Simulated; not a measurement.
# SmAg, PBE: a self-consistent calculation at fixed positions

Program: an electronic-structure code (development build), plane waves with its own PAW datasets. The cell is a known structure type with other elements put in, then strained and with its atoms displaced. It was generated, and needn't be a real material.

## Input

Lengths are in Å, energies in eV and positions fractional. Keys for the starting density, mixing and convergence are left out.

```yaml
crystal:
  lattice:
    - [-0.005633, 3.017206, 2.958773]
    - [3.072554, 0.013409, 2.939731]
    - [3.094673, 3.020283, -0.00871]
  atoms:
    - { symbol: Sm, position: [0.02494, 0.977659, 0.979361] }
    - { symbol: Ag, position: [0.512492, 0.528213, 0.478768] }
kpoints:
  mp_grid: { grid: [5, 5, 5], shift: [0.0, 0.5, 0.5] }
magnetization:
  spin_polarized: false
scf:
  occupations: { method: fermi_dirac }
  lower_state_search: "off"
hamiltonian:
  pseudopotentials: { kind: paw }
  xc: pbe
basis:
  ecutwfc: 420
```

## Result

- Free energy: -15830.5863 eV per cell, -7915.2932 eV per atom (its zero depends on the PAW datasets)
- Energy extrapolated to zero smearing: -15830.1555 eV per cell
- Valence electrons: 35
- k-points at the start of the run: 63
- Spin: not polarised

Electrons near each atom are the smooth valence density's integral over a sphere (radii in Å: Sm 1.40, Ag 1.40). The spheres may overlap, only waves up to 11 Å⁻¹ are summed, and the values aren't ionic charges.

| Atom | Electrons |
|---|---|
| Sm 1 | 13.70 |
| Ag 2 | 18.18 |

Long-wave Fourier components of the smooth valence density, as its integral over the cell times exp(-iG·r), in electrons:

| h k l | d, Å | Re | Im |
|---|---|---|---|
| 0 0 1 | 3.495 | -4.01 | -0.58 |
| 1 0 0 | 3.491 | -4.13 | -0.45 |
| 1 1 1 | 3.482 | -4.00 | 2.83 |
| 0 1 0 | 3.462 | -3.92 | 3.84 |
| 0 1 1 | 3.086 | 21.4 | 1.80 |
| 1 0 1 | 3.012 | 21.3 | 0.46 |
| 1 1 0 | 2.954 | 20.6 | -3.29 |
| 1 1 2 | 2.162 | 14.9 | 1.51 |
| 1 -1 0 | 2.150 | 14.7 | -0.80 |
| 1 0 -1 | 2.144 | 14.4 | -3.55 |
| 1 2 1 | 2.124 | 14.1 | -1.22 |
| 2 1 1 | 2.112 | 14.4 | -2.03 |
| 0 1 -1 | 2.105 | 14.1 | -2.66 |
| 0 1 2 | 1.856 | -3.26 | 1.06 |

This state isn't known to be the ground state.
